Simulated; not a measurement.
# ZnSnHGa, r2SCAN: a self-consistent calculation at fixed positions

Program: an electronic-structure code (development build), plane waves with its own PAW datasets. The cell is a known structure type with other elements put in, then strained and with its atoms displaced. It was generated, and needn't be a real material.

## Input

Lengths are in Å, energies in eV and positions fractional. Keys for the starting density, mixing and convergence are left out.

```yaml
crystal:
  lattice:
    - [4.03283, 0.013504, 0.016851]
    - [-2.00472, 3.47055, -0.013982]
    - [0.019513, -0.00743, 4.697706]
  atoms:
    - { symbol: Zn, position: [0.004171, 0.003795, 0.0032] }
    - { symbol: Sn, position: [0.343391, 0.673398, 0.449482] }
    - { symbol: H, position: [0.661617, 0.322141, 0.93053] }
    - { symbol: Ga, position: [0.664736, 0.326587, 0.608374] }
kpoints:
  mp_grid: { grid: [5, 5, 4], shift: [0.0, 0.5, 0.5] }
magnetization:
  spin_polarized: false
scf:
  occupations: { method: fermi_dirac }
  lower_state_search: "off"
hamiltonian:
  pseudopotentials: { kind: paw }
  xc: r2scan
basis:
  ecutwfc: 500
```

## Result

- Free energy: -13168.3354 eV per cell, -3292.0838 eV per atom (its zero depends on the PAW datasets)
- Energy extrapolated to zero smearing: -13168.3258 eV per cell
- Valence electrons: 40
- k-points at the start of the run: 50
- Spin: not polarised

Electrons near each atom are the smooth valence density's integral over a sphere (radii in Å: Zn 1.40, Sn 1.40, H 0.66, Ga 1.40). The spheres may overlap, only waves up to 11 Å⁻¹ are summed, and the values aren't ionic charges.

| Atom | Electrons |
|---|---|
| Zn 1 | 10.89 |
| Sn 2 | 12.52 |
| H 3 | 0.69 |
| Ga 4 | 12.66 |

Long-wave Fourier components of the smooth valence density, as its integral over the cell times exp(-iG·r), in electrons:

| h k l | d, Å | Re | Im |
|---|---|---|---|
| 0 0 1 | 4.698 | -8.00 | 3.63 |
| 1 0 0 | 3.499 | -1.46 | 1.21 |
| 1 -1 0 | 3.478 | -0.94 | -0.98 |
| 0 1 0 | 3.477 | -0.07 | -1.49 |
| 1 0 1 | 2.814 | 8.33 | -1.32 |
| 1 -1 1 | 2.807 | 21.9 | -3.19 |
| 0 1 -1 | 2.799 | 7.08 | 0.59 |
| 1 0 -1 | 2.799 | 22.2 | 2.32 |
| 0 1 1 | 2.791 | 21.5 | -2.88 |
| 1 -1 -1 | 2.784 | 7.80 | 0.99 |
| 0 0 2 | 2.349 | 14.4 | -3.74 |
| 2 -1 0 | 2.016 | 19.1 | -0.75 |
| 1 1 0 | 2.016 | 19.0 | -0.44 |
| 1 -2 0 | 2.004 | 18.9 | -0.30 |

This state isn't known to be the ground state.
